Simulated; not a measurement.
# Nd2Ge6Cr2, PBE: a self-consistent calculation at fixed positions

Program: an electronic-structure code (development build), plane waves with its own PAW datasets. The cell is strained, with displaced atoms. It was generated, and needn't be a real material.

## Input

Lengths are in Å, energies in eV and positions fractional. Keys for the starting density, mixing and convergence are left out.

```yaml
crystal:
  lattice:
    - [6.070995, 0.027006, -0.033361]
    - [-3.012109, 5.383764, 0.089188]
    - [-0.030993, 0.077779, 5.74192]
  atoms:
    - { symbol: Nd, position: [0.367209, 0.68912, 0.727198] }
    - { symbol: Nd, position: [0.66867, 0.358006, 0.254198] }
    - { symbol: Ge, position: [0.197986, 0.366855, 0.237942] }
    - { symbol: Ge, position: [0.838546, 0.203928, 0.728832] }
    - { symbol: Ge, position: [0.629024, 0.827342, 0.240297] }
    - { symbol: Ge, position: [0.776388, 0.604694, 0.759711] }
    - { symbol: Ge, position: [0.198168, 0.804642, 0.265739] }
    - { symbol: Ge, position: [0.355698, 0.194416, 0.747297] }
    - { symbol: Cr, position: [0.038814, 0.006403, 0.01605] }
    - { symbol: Cr, position: [0.010682, 0.007207, 0.513425] }
kpoints:
  mp_grid: { grid: [4, 4, 3], shift: [0.5, 0.5, 0.0] }
magnetization:
  spin_polarized: false
scf:
  occupations: { method: fermi_dirac }
  lower_state_search: "off"
hamiltonian:
  pseudopotentials: { kind: paw }
  xc: pbe
basis:
  ecutwfc: 420
```

## Result

- Free energy: -47187.4531 eV per cell, -4718.7453 eV per atom (its zero depends on the PAW datasets)
- Energy extrapolated to zero smearing: -47186.8352 eV per cell
- Valence electrons: 140
- k-points at the start of the run: 24
- Spin: not polarised

Electrons near each atom are the smooth valence density's integral over a sphere (radii in Å: Nd 1.40, Ge 1.40, Cr 1.40). The spheres may overlap, only waves up to 11 Å⁻¹ are summed, and the values aren't ionic charges.

| Atom | Electrons |
|---|---|
| Nd 1 | 11.61 |
| Nd 2 | 11.61 |
| Ge 3 | 13.10 |
| Ge 4 | 13.04 |
| Ge 5 | 13.03 |
| Ge 6 | 13.08 |
| Ge 7 | 13.16 |
| Ge 8 | 13.27 |
| Cr 9 | 13.71 |
| Cr 10 | 13.73 |

Long-wave Fourier components of the smooth valence density, as its integral over the cell times exp(-iG·r), in electrons:

| h k l | d, Å | Re | Im |
|---|---|---|---|
| 0 0 1 | 5.740 | -2.53 | -0.33 |
| 0 1 0 | 5.396 | 13.4 | -1.91 |
| 1 0 0 | 5.311 | 12.0 | -3.86 |
| 1 -1 0 | 5.271 | 19.9 | -0.39 |
| 0 1 1 | 3.986 | 10.3 | -1.19 |
| 1 -1 -1 | 3.927 | -5.08 | -5.23 |
| 1 0 1 | 3.905 | -11.1 | -1.25 |
| 1 0 -1 | 3.891 | 10.2 | -0.55 |
| 0 1 -1 | 3.879 | -12.4 | 1.21 |
| 1 -1 1 | 3.839 | 11.3 | 0.43 |
| 1 1 0 | 3.107 | 16.0 | -12.6 |
| 1 -2 0 | 3.083 | 15.6 | 7.66 |
| 2 -1 0 | 3.035 | 13.2 | -4.03 |
| 0 0 2 | 2.870 | -49.8 | -7.24 |

This state isn't known to be the ground state.
